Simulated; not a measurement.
# Co4N2, LDA: a self-consistent calculation at fixed positions

Program: an electronic-structure code (development build), plane waves with its own PAW datasets. The cell is a crystal's, with a point defect. It was generated, and needn't be a real material.

## Input

Lengths are in Å, energies in eV and positions fractional. Keys for the starting density, mixing and convergence are left out.

```yaml
crystal:
  lattice:
    - [2.886849, 0.014219, -0.004458]
    - [0.02295, 4.713284, -0.002425]
    - [-0.006788, -0.002288, 4.432064]
  atoms:
    - { symbol: Co, position: [0.957829, 0.322525, 0.269901] }
    - { symbol: "N", position: [0.595761, 0.166441, 0.762784] }
    - { symbol: Co, position: [0.024512, 0.64862, 0.721038] }
    - { symbol: Co, position: [0.500496, 0.803776, 0.227533] }
    - { symbol: Co, position: [0.049674, 0.027321, 0.972831] }
    - { symbol: "N", position: [0.501504, 0.524085, 0.542959] }
kpoints:
  mp_grid: { grid: [6, 4, 4], shift: [0.0, 0.0, 0.5] }
magnetization:
  spin_polarized: false
scf:
  occupations: { method: fermi_dirac }
  lower_state_search: "off"
hamiltonian:
  pseudopotentials: { kind: paw }
  xc: lda
total_charge: 1
basis:
  ecutwfc: 420
```

## Result

- Free energy: -21007.4459 eV per cell, -3501.2410 eV per atom (its zero depends on the PAW datasets)
- Energy extrapolated to zero smearing: -21007.2835 eV per cell
- Valence electrons: 77
- k-points at the start of the run: 48
- Spin: not polarised

Electrons near each atom are the smooth valence density's integral over a sphere (radii in Å: Co 1.39, N 1.02). The spheres may overlap, only waves up to 11 Å⁻¹ are summed, and the values aren't ionic charges.

| Atom | Electrons |
|---|---|
| Co 1 | 16.96 |
| N 2 | 4.62 |
| Co 3 | 17.73 |
| Co 4 | 17.05 |
| Co 5 | 18.58 |
| N 6 | 5.03 |

Long-wave Fourier components of the smooth valence density, as its integral over the cell times exp(-iG·r), in electrons:

| h k l | d, Å | Re | Im |
|---|---|---|---|
| 0 1 0 | 4.713 | 2.20 | 7.08 |
| 0 0 1 | 4.432 | 8.39 | -6.94 |
| 0 1 -1 | 3.230 | 25.2 | 1.58 |
| 0 1 1 | 3.227 | 12.2 | -4.84 |
| 1 0 0 | 2.887 | 17.7 | -0.62 |
| 1 1 0 | 2.473 | 1.75 | -14.6 |
| 1 -1 0 | 2.451 | -7.62 | 8.76 |
| 1 0 -1 | 2.422 | 4.15 | -13.3 |
| 1 0 1 | 2.416 | 11.5 | 6.75 |
| 0 2 0 | 2.357 | -6.86 | -1.64 |
| 0 0 2 | 2.216 | -20.1 | -1.54 |
| 1 1 -1 | 2.162 | 36.9 | -8.74 |
| 1 1 1 | 2.156 | -22.2 | -2.96 |
| 1 -1 -1 | 2.147 | -15.8 | -3.21 |

This state isn't known to be the ground state.
